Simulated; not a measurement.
# Ge2Zn2Na4, r2SCAN: a self-consistent calculation at fixed positions

Program: an electronic-structure code (development build), plane waves with its own PAW datasets. The cell matches entry 2212047 of the Crystallography Open Database, at 1.023 times its volume per atom.

## Input

Lengths are in Å, energies in eV and positions fractional. Keys for the starting density, mixing and convergence are left out.

```yaml
crystal:
  lattice:
    - [4.630555, 3.737712, 0.0]
    - [4.630555, -3.737712, 0.0]
    - [0.0, 0.0, -5.541433]
  atoms:
    - { symbol: Ge, position: [0.76858, 0.23142, 0.75] }
    - { symbol: Ge, position: [0.23142, 0.76858, 0.25] }
    - { symbol: Zn, position: [0.5, 0.5, 0.0] }
    - { symbol: Zn, position: [0.5, 0.5, 0.5] }
    - { symbol: Na, position: [0.31534, 0.03424, 0.75] }
    - { symbol: Na, position: [0.68466, 0.96576, 0.25] }
    - { symbol: Na, position: [0.03424, 0.31534, 0.25] }
    - { symbol: Na, position: [0.96576, 0.68466, 0.75] }
kpoints:
  mp_grid: { grid: [3, 3, 3], shift: [0.0, 0.0, 0.5] }
magnetization:
  spin_polarized: false
scf:
  occupations: { method: methfessel_paxton, width: 0.094 }
  lower_state_search: "off"
hamiltonian:
  pseudopotentials: { kind: paw }
  xc: r2scan
basis:
  ecutwfc: 500
```

## Result

- Free energy: -21213.1904 eV per cell, -2651.6488 eV per atom (its zero depends on the PAW datasets)
- Energy extrapolated to zero smearing: -21213.1904 eV per cell
- Valence electrons: 88
- k-points at the start of the run: 8
- Spin: not polarised

Electrons near each atom are the smooth valence density's integral over a sphere (radii in Å: Ge 1.40, Zn 1.40, Na 1.40). The spheres may overlap, only waves up to 11 Å⁻¹ are summed, and the values aren't ionic charges.

| Atom | Electrons |
|---|---|
| Ge 1 | 12.93 |
| Ge 2 | 12.93 |
| Zn 3 | 11.24 |
| Zn 4 | 11.24 |
| Na 5 | 8.21 |
| Na 6 | 8.21 |
| Na 7 | 8.21 |
| Na 8 | 8.21 |

Long-wave Fourier components of the smooth valence density, as its integral over the cell times exp(-iG·r), in electrons:

| h k l | d, Å | Re | Im |
|---|---|---|---|
| 0 1 0 | 5.817 | -9.23 | 0.00 |
| 1 0 0 | 5.817 | -9.23 | 0.00 |
| 1 1 0 | 4.631 | 26.1 | 0.00 |
| 0 1 1 | 4.012 | 12.1 | 0.00 |
| 0 1 -1 | 4.012 | -12.1 | 0.00 |
| 1 0 1 | 4.012 | -12.1 | 0.00 |
| 1 0 -1 | 4.012 | 12.1 | 0.00 |
| 1 -1 0 | 3.738 | -8.23 | 0.00 |
| 1 -1 1 | 3.099 | 21.9 | 0.00 |
| 1 -1 -1 | 3.099 | -21.9 | 0.00 |
| 0 2 0 | 2.908 | 1.17 | 0.00 |
| 2 0 0 | 2.908 | 1.17 | 0.00 |
| 1 2 0 | 2.853 | -30.5 | 0.00 |
| 2 1 0 | 2.853 | -30.5 | 0.00 |

This state isn't known to be the ground state.
